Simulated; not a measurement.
# B8Mo2Th2, PBE: a self-consistent calculation at fixed positions

Program: an electronic-structure code (development build), plane waves with its own PAW datasets. The cell matches entry 1511487 of the Crystallography Open Database, at 0.979 times its volume per atom.

## Input

Lengths are in Å, energies in eV and positions fractional. Keys for the starting density, mixing and convergence are left out.

```yaml
crystal:
  lattice:
    - [3.714121, 4.794945, 0.0]
    - [3.714121, -4.794945, 0.0]
    - [0.0, 0.0, -3.744406]
  atoms:
    - { symbol: B, position: [0.379, 0.379, 0.5] }
    - { symbol: B, position: [0.621, 0.621, 0.5] }
    - { symbol: Mo, position: [0.1708, 0.1708, 0.0] }
    - { symbol: Mo, position: [0.8292, 0.8292, 0.0] }
    - { symbol: B, position: [0.093, 0.907, 0.5] }
    - { symbol: B, position: [0.907, 0.093, 0.5] }
    - { symbol: B, position: [0.389, 0.079, 0.5] }
    - { symbol: B, position: [0.611, 0.921, 0.5] }
    - { symbol: B, position: [0.079, 0.389, 0.5] }
    - { symbol: B, position: [0.921, 0.611, 0.5] }
    - { symbol: Th, position: [0.3021, 0.6979, 0.0] }
    - { symbol: Th, position: [0.6979, 0.3021, 0.0] }
kpoints:
  mp_grid: { grid: [3, 3, 5], shift: [0.0, 0.0, 0.0] }
magnetization:
  spin_polarized: false
scf:
  occupations: { method: fermi_dirac }
  lower_state_search: "off"
hamiltonian:
  pseudopotentials: { kind: paw }
  xc: pbe
basis:
  ecutwfc: 420
```

## Result

- Free energy: -37633.3450 eV per cell, -3136.1121 eV per atom (its zero depends on the PAW datasets)
- Energy extrapolated to zero smearing: -37633.2722 eV per cell
- Valence electrons: 76
- k-points at the start of the run: 12
- Spin: not polarised

Electrons near each atom are the smooth valence density's integral over a sphere (radii in Å: B 1.15, Mo 1.40, Th 1.40). The spheres may overlap, only waves up to 11 Å⁻¹ are summed, and the values aren't ionic charges.

| Atom | Electrons |
|---|---|
| B 1 | 3.21 |
| B 2 | 3.21 |
| Mo 3 | 13.04 |
| Mo 4 | 13.04 |
| B 5 | 3.29 |
| B 6 | 3.29 |
| B 7 | 3.16 |
| B 8 | 3.16 |
| B 9 | 3.16 |
| B 10 | 3.16 |
| Th 11 | 8.78 |
| Th 12 | 8.78 |

Long-wave Fourier components of the smooth valence density, as its integral over the cell times exp(-iG·r), in electrons:

| h k l | d, Å | Re | Im |
|---|---|---|---|
| 0 1 0 | 5.873 | 6.74 | 0.00 |
| 1 0 0 | 5.873 | 6.74 | 0.00 |
| 1 -1 0 | 4.795 | 12.8 | 0.00 |
| 0 0 1 | 3.744 | 15.4 | 0.00 |
| 1 1 0 | 3.714 | -2.34 | 0.00 |
| 1 0 1 | 3.157 | 4.38 | 0.00 |
| 1 0 -1 | 3.157 | 4.38 | 0.00 |
| 0 1 1 | 3.157 | 4.38 | 0.00 |
| 0 1 -1 | 3.157 | 4.38 | 0.00 |
| 1 -1 1 | 2.951 | 7.50 | 0.00 |
| 1 -1 -1 | 2.951 | 7.50 | 0.00 |
| 2 -1 0 | 2.936 | 10.2 | 0.00 |
| 1 -2 0 | 2.936 | 10.2 | 0.00 |
| 0 2 0 | 2.936 | -10.8 | 0.00 |

This state isn't known to be the ground state.
